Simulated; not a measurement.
# Bi2O4IYb, PBE +U: a self-consistent calculation at fixed positions

Program: an electronic-structure code (development build), plane waves with its own PAW datasets. The cell is a known structure type with other elements put in, at an estimated volume. It was generated, and needn't be a real material.

## Input

Lengths are in Å, energies in eV and positions fractional. Keys for the starting density, mixing and convergence are left out.

```yaml
crystal:
  lattice:
    - [3.84999607, 0.0, 0.0]
    - [0.0, 3.84999607, 0.0]
    - [0.0, 0.0, 9.38084143]
  atoms:
    - { symbol: Bi, position: [0.5, 0.5, 0.7386] }
    - { symbol: Bi, position: [0.5, 0.5, 0.2614] }
    - { symbol: O, position: [0.5, 0.0, 0.855] }
    - { symbol: O, position: [0.0, 0.5, 0.855] }
    - { symbol: O, position: [0.5, 0.0, 0.145] }
    - { symbol: O, position: [0.0, 0.5, 0.145] }
    - { symbol: I, position: [0.0, 0.0, 0.5] }
    - { symbol: Yb, position: [0.0, 0.0, 0.0] }
kpoints:
  mp_grid: { grid: [5, 5, 2], shift: [0.0, 0.0, 0.0] }
magnetization:
  spin_polarized: true
scf:
  occupations: { method: fermi_dirac }
hamiltonian:
  pseudopotentials: { kind: paw }
  xc: pbe
  hubbard:
    projectors: all-electron-ortho-atomic
    sites:
      - { species: Yb, l: f, u_eff: 3.73 }
      - { species: O, l: p, u_eff: 5.7 }
basis:
  ecutwfc: 420
```

## Result

- Free energy: -48365.0140 eV per cell, -6045.6267 eV per atom (its zero depends on the PAW datasets)
- Energy extrapolated to zero smearing: -48365.0098 eV per cell
- Valence electrons: 95
- k-points at the start of the run: 12
- Spin: collinear
- Total spin moment of the cell: about 1.0 μB

Electrons near each atom are the smooth valence density's integral over a sphere (radii in Å: Bi 1.40, O 0.95, I 1.40, Yb 1.40). The spheres may overlap, only waves up to 11 Å⁻¹ are summed, and the values aren't ionic charges. The spin moments are the program's own, from other spheres that don't overlap.

| Atom | Electrons | Spin moment, μB |
|---|---|---|
| Bi 1 | 12.74 | 0.00 |
| Bi 2 | 12.74 | 0.00 |
| O 3 | 5.79 | 0.01 |
| O 4 | 5.79 | 0.01 |
| O 5 | 5.79 | 0.01 |
| O 6 | 5.79 | 0.01 |
| I 7 | 15.16 | 0.00 |
| Yb 8 | 21.88 | 0.95 |

Long-wave Fourier components of the smooth valence density, as its integral over the cell times exp(-iG·r), in electrons:

| h k l | d, Å | Re | Im |
|---|---|---|---|
| 0 0 1 | 9.381 | 19.2 | 0.00 |
| 0 0 2 | 4.690 | 6.11 | 0.00 |
| 0 1 0 | 3.850 | 11.2 | 0.00 |
| 1 0 0 | 3.850 | 11.2 | 0.00 |
| 0 1 1 | 3.562 | 7.69 | 0.00 |
| 0 1 -1 | 3.562 | 7.69 | 0.00 |
| 1 0 1 | 3.562 | 7.69 | 0.00 |
| 1 0 -1 | 3.562 | 7.69 | 0.00 |
| 0 0 3 | 3.127 | -7.57 | 0.00 |
| 0 1 2 | 2.976 | 41.6 | 0.00 |
| 0 1 -2 | 2.976 | 41.6 | 0.00 |
| 1 0 2 | 2.976 | 41.6 | 0.00 |
| 1 0 -2 | 2.976 | 41.6 | 0.00 |
| 1 1 0 | 2.722 | 21.4 | 0.00 |

This state isn't known to be the ground state.
